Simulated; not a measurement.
# Cs4Si2P4, PBE with spin-orbit coupling: a self-consistent calculation at fixed positions

Program: an electronic-structure code (development build), plane waves with its own PAW datasets. The cell is strained, with displaced atoms. It was generated, and needn't be a real material.

## Input

Lengths are in Å, energies in eV and positions fractional. Keys for the starting density, mixing and convergence are left out.

```yaml
crystal:
  lattice:
    - [0.04374, 0.007293, 6.245282]
    - [7.196156, -3.824077, 3.168114]
    - [7.146781, 3.813409, -3.068386]
  atoms:
    - { symbol: Cs, position: [0.321116, 0.018048, 0.665907] }
    - { symbol: Cs, position: [0.66374, 0.99432, 0.321591] }
    - { symbol: Cs, position: [0.167674, 0.666359, 0.005089] }
    - { symbol: Cs, position: [0.831123, 0.290356, 0.988766] }
    - { symbol: Si, position: [0.233592, 0.545236, 0.477976] }
    - { symbol: Si, position: [0.717849, 0.516182, 0.497215] }
    - { symbol: P, position: [0.3613, 0.720656, 0.453294] }
    - { symbol: P, position: [0.665089, 0.24152, 0.598458] }
    - { symbol: P, position: [0.161529, 0.419378, 0.757205] }
    - { symbol: P, position: [0.881783, 0.5223, 0.300419] }
kpoints:
  mp_grid: { grid: [4, 3, 3], shift: [0.0, 0.0, 0.0] }
magnetization:
  noncollinear: true
  spin_orbit: true
scf:
  occupations: { method: gaussian, width: 0.0589 }
hamiltonian:
  pseudopotentials: { kind: paw_fr }
  xc: pbe
basis:
  ecutwfc: 420
```

## Result

- Free energy: -26997.2449 eV per cell, -2699.7245 eV per atom (its zero depends on the PAW datasets)
- Energy extrapolated to zero smearing: -26997.2449 eV per cell
- Valence electrons: 64
- k-points at the start of the run: 19
- Spin: spinor wavefunctions, with every site's spin moment under 0.01 μB

Electrons near each atom are the smooth valence density's integral over a sphere (radii in Å: Cs 1.40, Si 1.40, P 1.39). The spheres may overlap, only waves up to 11 Å⁻¹ are summed, and the values aren't ionic charges.

| Atom | Electrons |
|---|---|
| Cs 1 | 6.69 |
| Cs 2 | 6.69 |
| Cs 3 | 6.69 |
| Cs 4 | 6.70 |
| Si 5 | 3.75 |
| Si 6 | 3.69 |
| P 7 | 5.06 |
| P 8 | 4.41 |
| P 9 | 4.37 |
| P 10 | 4.54 |

Long-wave Fourier components of the smooth valence density, as its integral over the cell times exp(-iG·r), in electrons:

| h k l | d, Å | Re | Im |
|---|---|---|---|
| 0 1 1 | 7.171 | 4.10 | -1.57 |
| 0 1 0 | 6.750 | -5.95 | -1.74 |
| 0 0 1 | 6.742 | -7.38 | 1.08 |
| 1 1 0 | 5.755 | 1.70 | 0.96 |
| 1 0 -1 | 5.697 | 0.53 | 0.10 |
| 1 0 0 | 4.842 | 0.36 | -0.55 |
| 1 1 -1 | 4.831 | 0.69 | 1.34 |
| 0 2 1 | 4.056 | -12.5 | -1.11 |
| 0 1 2 | 4.051 | -12.1 | -0.45 |
| 1 1 1 | 4.031 | 6.70 | 2.43 |
| 1 2 0 | 4.029 | -6.66 | -0.41 |
| 1 -1 -1 | 3.994 | -6.60 | 0.28 |
| 1 0 -2 | 3.985 | 5.76 | -2.42 |
| 0 1 -1 | 3.822 | -8.25 | -1.87 |

This state isn't known to be the ground state.
